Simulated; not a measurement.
# RbF3Nb, r2SCAN with spin-orbit coupling: a self-consistent calculation at fixed positions

Program: an electronic-structure code (development build), plane waves with its own PAW datasets. The cell is a known structure type with other elements put in, at an estimated volume. It was generated, and needn't be a real material.

## Input

Lengths are in Å, energies in eV and positions fractional. Keys for the starting density, mixing and convergence are left out.

```yaml
crystal:
  lattice:
    - [4.288502, 0.0, 0.0]
    - [0.0, 4.288502, 0.0]
    - [0.0, 0.0, 4.288502]
  atoms:
    - { symbol: Rb, position: [0.0, 0.0, 0.0] }
    - { symbol: F, position: [0.5, 0.5, 0.0] }
    - { symbol: F, position: [0.0, 0.5, 0.5] }
    - { symbol: F, position: [0.5, 0.0, 0.5] }
    - { symbol: Nb, position: [0.5, 0.5, 0.5], spin: 1, spin_axis: [0.0, 0.0, 1.0] }
kpoints:
  mp_grid: { grid: [4, 4, 4], shift: [0.0, 0.0, 0.0] }
magnetization:
  noncollinear: true
  spin_orbit: true
scf:
  occupations: { method: fermi_dirac }
hamiltonian:
  pseudopotentials: { kind: paw_fr }
  xc: r2scan
basis:
  ecutwfc: 500
```

## Result

- Free energy: -10265.4499 eV per cell, -2053.0900 eV per atom (its zero depends on the PAW datasets)
- Energy extrapolated to zero smearing: -10265.4467 eV per cell
- Valence electrons: 43
- k-points at the start of the run: 18
- Spin: spinor wavefunctions
- Total spin moment of the cell: about (0.0, 0.0, 3.0) μB

Electrons near each atom are the smooth valence density's integral over a sphere (radii in Å: Rb 1.40, F 0.96, Nb 1.40). The spheres may overlap, only waves up to 11 Å⁻¹ are summed, and the values aren't ionic charges. The spin moments are the program's own, under a smooth weight round each atom that overlaps its neighbours', so an atom can show some of a neighbour's spin and they needn't add up to the total.

| Atom | Electrons | Spin moment (x, y, z), μB |
|---|---|---|
| Rb 1 | 7.47 | 0.00, 0.00, 0.01 |
| F 2 | 6.78 | 0.00, 0.00, 0.28 |
| F 3 | 6.78 | 0.00, 0.00, 0.28 |
| F 4 | 6.78 | 0.00, 0.00, 0.28 |
| Nb 5 | 11.55 | 0.00, 0.00, 1.81 |

Long-wave Fourier components of the smooth valence density, as its integral over the cell times exp(-iG·r), in electrons:

| h k l | d, Å | Re | Im |
|---|---|---|---|
| 0 0 1 | 4.288 | -9.59 | 0.00 |
| 0 1 0 | 4.288 | -9.59 | 0.00 |
| 1 0 0 | 4.288 | -9.59 | 0.00 |
| 0 1 1 | 3.032 | 5.65 | 0.00 |
| 0 1 -1 | 3.032 | 5.65 | 0.00 |
| 1 0 1 | 3.032 | 5.65 | 0.00 |
| 1 0 -1 | 3.032 | 5.65 | 0.00 |
| 1 1 0 | 3.032 | 5.65 | 0.00 |
| 1 -1 0 | 3.032 | 5.65 | 0.00 |
| 1 1 1 | 2.476 | 12.3 | 0.00 |
| 1 1 -1 | 2.476 | 12.3 | 0.00 |
| 1 -1 1 | 2.476 | 12.3 | 0.00 |
| 1 -1 -1 | 2.476 | 12.3 | 0.00 |
| 0 0 2 | 2.144 | 19.5 | 0.00 |

This state isn't known to be the ground state.
